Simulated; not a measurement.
# Se, PBE: a self-consistent calculation at fixed positions

Program: an electronic-structure code (development build), plane waves with its own PAW datasets. The system is an isolated atom, molecule or cluster in a periodic box.

## Input

Lengths are in Å, energies in eV and positions fractional. Keys for the starting density, mixing and convergence are left out.

```yaml
crystal:
  lattice:
    - [5.312829, 0.0, 0.0]
    - [0.0, 6.348827, 0.0]
    - [0.0, 0.0, 8.981741]
  atoms:
    - { symbol: Se, position: [0.014932, 0.304544, 0.993146] }
kpoints:
  mp_grid: { grid: [1, 1, 1], shift: [0.0, 0.0, 0.0] }
magnetization:
  spin_polarized: false
scf:
  occupations: { method: fermi_dirac }
  lower_state_search: "off"
hamiltonian:
  pseudopotentials: { kind: paw }
  xc: pbe
basis:
  ecutwfc: 420
```

## Result

- Free energy: -5465.8185 eV per cell, -5465.8185 eV per atom (its zero depends on the PAW datasets)
- Energy extrapolated to zero smearing: -5465.6290 eV per cell
- Valence electrons: 16
- k-points at the start of the run: 1
- Spin: not polarised

Electrons near each atom are the smooth valence density's integral over a sphere (radii in Å: Se 1.40). The spheres may overlap, only waves up to 11 Å⁻¹ are summed, and the values aren't ionic charges.

| Atom | Electrons |
|---|---|
| Se 1 | 14.47 |

Long-wave Fourier components of the smooth valence density, as its integral over the cell times exp(-iG·r), in electrons:

| h k l | d, Å | Re | Im |
|---|---|---|---|
| 0 0 1 | 8.982 | 15.1 | 0.65 |
| 0 1 0 | 6.349 | -4.84 | -13.6 |
| 1 0 0 | 5.313 | 13.8 | -1.30 |
| 0 1 1 | 5.184 | -4.05 | -13.1 |
| 0 1 -1 | 5.184 | -5.16 | -12.7 |
| 1 0 1 | 4.573 | 13.2 | -0.67 |
| 1 0 -1 | 4.573 | 13.1 | -1.81 |
| 0 0 2 | 4.491 | 13.0 | 1.12 |
| 1 1 0 | 4.074 | -5.36 | -11.5 |
| 1 -1 0 | 4.074 | -3.12 | 12.3 |
| 1 1 1 | 3.711 | -4.66 | -11.2 |
| 1 1 -1 | 3.711 | -5.61 | -10.8 |
| 1 -1 1 | 3.711 | -3.50 | 11.6 |
| 1 -1 -1 | 3.711 | -2.48 | 11.9 |

This state isn't known to be the ground state.
